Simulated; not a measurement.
# S4Tl2Ta, PBEsol with spin-orbit coupling: a self-consistent calculation at fixed positions

Program: an electronic-structure code (development build), plane waves with its own PAW datasets. The cell is a crystal's, with a point defect. It was generated, and needn't be a real material.

## Input

Lengths are in Å, energies in eV and positions fractional. Keys for the starting density, mixing and convergence are left out.

```yaml
crystal:
  lattice:
    - [-3.881355, 3.796734, 3.857369]
    - [3.872818, -3.841068, 3.893165]
    - [3.90613, 3.865843, -3.901703]
  atoms:
    - { symbol: S, position: [0.353256, 0.352019, 0.375755] }
    - { symbol: S, position: [0.639924, 0.999249, 0.022215] }
    - { symbol: S, position: [0.000478, 0.984757, 0.638399] }
    - { symbol: S, position: [0.951781, 0.616129, 0.981188] }
    - { symbol: Tl, position: [0.976164, 0.473329, 0.479595] }
    - { symbol: Tl, position: [0.52953, 0.489545, 0.993774] }
    - { symbol: Ta, position: [0.991862, 0.98829, 0.012817] }
kpoints:
  mp_grid: { grid: [4, 4, 4], shift: [0.5, 0.0, 0.0] }
magnetization:
  noncollinear: true
  spin_orbit: true
scf:
  occupations: { method: fermi_dirac }
hamiltonian:
  pseudopotentials: { kind: paw_fr }
  xc: pbesol
basis:
  ecutwfc: 420
```

## Result

- Free energy: -36031.4258 eV per cell, -5147.3465 eV per atom (its zero depends on the PAW datasets)
- Energy extrapolated to zero smearing: -36031.3330 eV per cell
- Valence electrons: 63
- k-points at the start of the run: 32
- Spin: spinor wavefunctions, with every site's spin moment under 0.01 μB

Electrons near each atom are the smooth valence density's integral over a sphere (radii in Å: S 1.32, Tl 1.40, Ta 1.40). The spheres may overlap, only waves up to 11 Å⁻¹ are summed, and the values aren't ionic charges.

| Atom | Electrons |
|---|---|
| S 1 | 5.15 |
| S 2 | 5.19 |
| S 3 | 5.07 |
| S 4 | 5.25 |
| Tl 5 | 11.12 |
| Tl 6 | 11.14 |
| Ta 7 | 11.07 |

Long-wave Fourier components of the smooth valence density, as its integral over the cell times exp(-iG·r), in electrons:

| h k l | d, Å | Re | Im |
|---|---|---|---|
| 1 0 -1 | 5.496 | -7.64 | 4.55 |
| 0 1 0 | 5.484 | -7.37 | -1.83 |
| 0 1 -1 | 5.480 | 13.5 | 2.72 |
| 0 0 1 | 5.476 | 13.1 | -1.58 |
| 1 -1 0 | 5.441 | 13.8 | -3.50 |
| 1 0 0 | 5.418 | 13.4 | 5.20 |
| 1 -1 -1 | 3.889 | 14.9 | -3.57 |
| 1 1 -1 | 3.875 | 15.3 | 0.15 |
| 1 -1 1 | 3.831 | 17.1 | -1.46 |
| 1 0 -2 | 3.181 | 4.59 | 8.99 |
| 1 1 -2 | 3.178 | 3.74 | 7.10 |
| 0 2 -1 | 3.166 | 6.79 | -6.70 |
| 0 1 1 | 3.164 | 4.53 | 7.39 |
| 1 -2 0 | 3.163 | 5.70 | 7.07 |

This state isn't known to be the ground state.
